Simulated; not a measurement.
# PdHf2, a composed functional: a self-consistent calculation at fixed positions

Program: an electronic-structure code (development build), plane waves with its own PAW datasets. The cell is strained, with displaced atoms. It was generated, and needn't be a real material.

## Input

Lengths are in Å, energies in eV and positions fractional. Keys for the starting density, mixing and convergence are left out.

```yaml
crystal:
  lattice:
    - [-0.151537, 3.224997, 0.089347]
    - [3.364816, -0.151537, 0.00621]
    - [1.596076, 1.384735, -5.604342]
  atoms:
    - { symbol: Pd, position: [0.018193, 0.98613, 0.989709], spin: 1.0 }
    - { symbol: Hf, position: [0.32226, 0.302998, 0.34753] }
    - { symbol: Hf, position: [0.684026, 0.741045, 0.649526] }
kpoints:
  mp_grid: { grid: [4, 3, 2], shift: [0, 0, 0] }
magnetization:
  spin_polarized: true
scf:
  occupations: { method: cold, width: 0.0102 }
hamiltonian:
  pseudopotentials: { kind: paw }
  xc:
    exchange: pbe
    correlation: pbe
    exx: [{ coeff: 0.352, omega: 0.823 }, { coeff: 0.067 }]
basis:
  ecutwfc: 420
```

## Result

The hybrid ran on the mesh above. Its free energy and density were then corrected to a 6×6×3 mesh, by adding the change that a PBE run showed between the two meshes.

- Free energy: -38418.9491 eV per cell, -12806.3164 eV per atom (its zero depends on the PAW datasets)
- Valence electrons: 70
- k-points at the start of the run: 14
- Spin: collinear
- Total spin moment of the cell: about 0.0 μB

Electrons near each atom are the smooth valence density's integral over a sphere (radii in Å: Pd 1.40, Hf 1.40). The spheres may overlap, only waves up to 11 Å⁻¹ are summed, and the values aren't ionic charges. The spin moments are the program's own, from other spheres that don't overlap.

| Atom | Electrons | Spin moment, μB |
|---|---|---|
| Pd 1 | 17.29 | 0.00 |
| Hf 2 | 24.04 | 0.02 |
| Hf 3 | 24.07 | 0.01 |

Long-wave Fourier components of the smooth valence density, as its integral over the cell times exp(-iG·r), in electrons:

| h k l | d, Å | Re | Im |
|---|---|---|---|
| 0 0 1 | 5.646 | -10.9 | 0.78 |
| 0 1 0 | 3.222 | 5.43 | 2.05 |
| 0 1 1 | 3.208 | -12.4 | 5.07 |
| 1 0 0 | 3.134 | -2.95 | -1.08 |
| 1 0 1 | 3.045 | -5.36 | -0.41 |
| 0 0 2 | 2.823 | 0.52 | 1.26 |
| 0 1 -1 | 2.513 | 37.2 | -3.84 |
| 1 0 -1 | 2.512 | 39.5 | -2.63 |
| 0 1 2 | 2.495 | 39.4 | -1.47 |
| 1 -1 0 | 2.434 | 37.8 | 1.48 |
| 1 0 2 | 2.379 | 38.1 | 0.11 |
| 1 -1 -1 | 2.265 | -1.74 | -3.43 |
| 1 1 1 | 2.220 | 33.9 | -3.49 |
| 1 -1 1 | 2.206 | -11.7 | -3.74 |

This state isn't known to be the ground state.
